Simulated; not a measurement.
# Se8Sb2Ag11S4PCl2, revPBE: a self-consistent calculation at fixed positions

Program: an electronic-structure code (development build), plane waves with its own PAW datasets. The cell is a stack of two films. It was generated, and needn't be a real material.

## Input

Lengths are in Å, energies in eV and positions fractional. Keys for the starting density, mixing and convergence are left out.

```yaml
crystal:
  lattice:
    - [7.865562, -0.007432, -0.003943]
    - [-0.006367, 6.744402, 0.000682]
    - [-0.006678, 0.001348, 13.324946]
  atoms:
    - { symbol: Se, position: [0.044108, 0.212831, 0.43229] }
    - { symbol: Se, position: [0.576082, 0.494227, 0.156588] }
    - { symbol: Se, position: [0.844419, 0.010712, 0.175809] }
    - { symbol: Se, position: [0.811075, 0.749744, 0.446435] }
    - { symbol: Se, position: [0.324978, 0.983617, 0.175462] }
    - { symbol: Se, position: [0.335033, 0.747411, 0.439307] }
    - { symbol: Sb, position: [0.08147, 0.534811, 0.348991] }
    - { symbol: Sb, position: [0.575981, 0.168084, 0.091641] }
    - { symbol: Ag, position: [0.058877, 0.231487, 0.088916] }
    - { symbol: Ag, position: [0.576991, 0.504904, 0.363347] }
    - { symbol: Se, position: [0.085175, 0.544013, 0.1439] }
    - { symbol: Se, position: [0.571331, 0.172035, 0.442189] }
    - { symbol: Ag, position: [0.82689, 0.040455, 0.351124] }
    - { symbol: Ag, position: [0.81722, 0.671452, 0.087453] }
    - { symbol: Ag, position: [0.336349, 0.052242, 0.360423] }
    - { symbol: Ag, position: [0.322308, 0.703844, 0.093525] }
    - { symbol: Ag, position: [0.428583, 0.318328, 0.633085] }
    - { symbol: Ag, position: [0.70666, 0.791341, 0.763069] }
    - { symbol: Ag, position: [0.169678, 0.333742, 0.872883] }
    - { symbol: Ag, position: [0.178287, 0.820723, 0.759704] }
    - { symbol: Ag, position: [0.713262, 0.285686, 0.860413] }
    - { symbol: S, position: [0.947326, 0.692394, 0.923149] }
    - { symbol: S, position: [0.954654, 0.219393, 0.741185] }
    - { symbol: P, position: [0.926429, 0.357076, 0.637587] }
    - { symbol: S, position: [0.154653, 0.592991, 0.615353] }
    - { symbol: S, position: [0.727071, 0.575541, 0.620459] }
    - { symbol: Cl, position: [0.423712, 0.035862, 0.743723] }
    - { symbol: Cl, position: [0.447613, 0.525878, 0.890129] }
kpoints:
  mp_grid: { grid: [3, 3, 2], shift: [0.0, 0.5, 0.0] }
magnetization:
  spin_polarized: false
scf:
  occupations: { method: fermi_dirac, width: 0.055 }
  lower_state_search: "off"
hamiltonian:
  pseudopotentials: { kind: paw }
  xc: revpbe
basis:
  ecutwfc: 420
```

## Result

- Free energy: -146860.3294 eV per cell, -5245.0118 eV per atom (its zero depends on the PAW datasets)
- Energy extrapolated to zero smearing: -146860.2669 eV per cell
- Valence electrons: 410
- k-points at the start of the run: 10
- Spin: not polarised

Electrons near each atom are the smooth valence density's integral over a sphere (radii in Å: Se 1.40, Sb 1.40, Ag 1.40, S 1.32, P 1.39, Cl 1.28). The spheres may overlap, only waves up to 11 Å⁻¹ are summed, and the values aren't ionic charges.

| Atom | Electrons |
|---|---|
| Se 1 | 15.16 |
| Se 2 | 15.27 |
| Se 3 | 15.23 |
| Se 4 | 14.95 |
| Se 5 | 15.37 |
| Se 6 | 15.02 |
| Sb 7 | 13.01 |
| Sb 8 | 13.16 |
| Ag 9 | 18.20 |
| Ag 10 | 18.04 |
| Se 11 | 15.49 |
| Se 12 | 15.20 |
| Ag 13 | 18.48 |
| Ag 14 | 18.29 |
| Ag 15 | 18.38 |
| Ag 16 | 18.48 |
| Ag 17 | 17.89 |
| Ag 18 | 17.89 |
| Ag 19 | 17.87 |
| Ag 20 | 17.95 |
| Ag 21 | 17.83 |
| S 22 | 5.12 |
| S 23 | 5.96 |
| P 24 | 5.49 |
| S 25 | 5.18 |
| S 26 | 5.34 |
| Cl 27 | 6.27 |
| Cl 28 | 6.18 |

Long-wave Fourier components of the smooth valence density, as its integral over the cell times exp(-iG·r), in electrons:

| h k l | d, Å | Re | Im |
|---|---|---|---|
| 0 0 1 | 13.325 | 3.17 | -59.7 |
| 1 0 0 | 7.865 | -4.80 | 0.07 |
| 1 0 -1 | 6.777 | 17.1 | 1.61 |
| 1 0 1 | 6.771 | 23.3 | -4.68 |
| 0 1 0 | 6.744 | -11.4 | -10.9 |
| 0 0 2 | 6.662 | -17.7 | 9.93 |
| 0 1 1 | 6.018 | -14.8 | -12.5 |
| 0 1 -1 | 6.017 | -24.7 | 16.8 |
| 1 -1 0 | 5.125 | -0.90 | -4.60 |
| 1 1 0 | 5.115 | 0.20 | 7.25 |
| 1 0 -2 | 5.086 | 12.8 | -0.79 |
| 1 0 2 | 5.081 | -10.3 | 3.97 |
| 1 -1 -1 | 4.784 | -18.5 | 5.88 |
| 1 -1 1 | 4.782 | -0.01 | 17.8 |

This state isn't known to be the ground state.
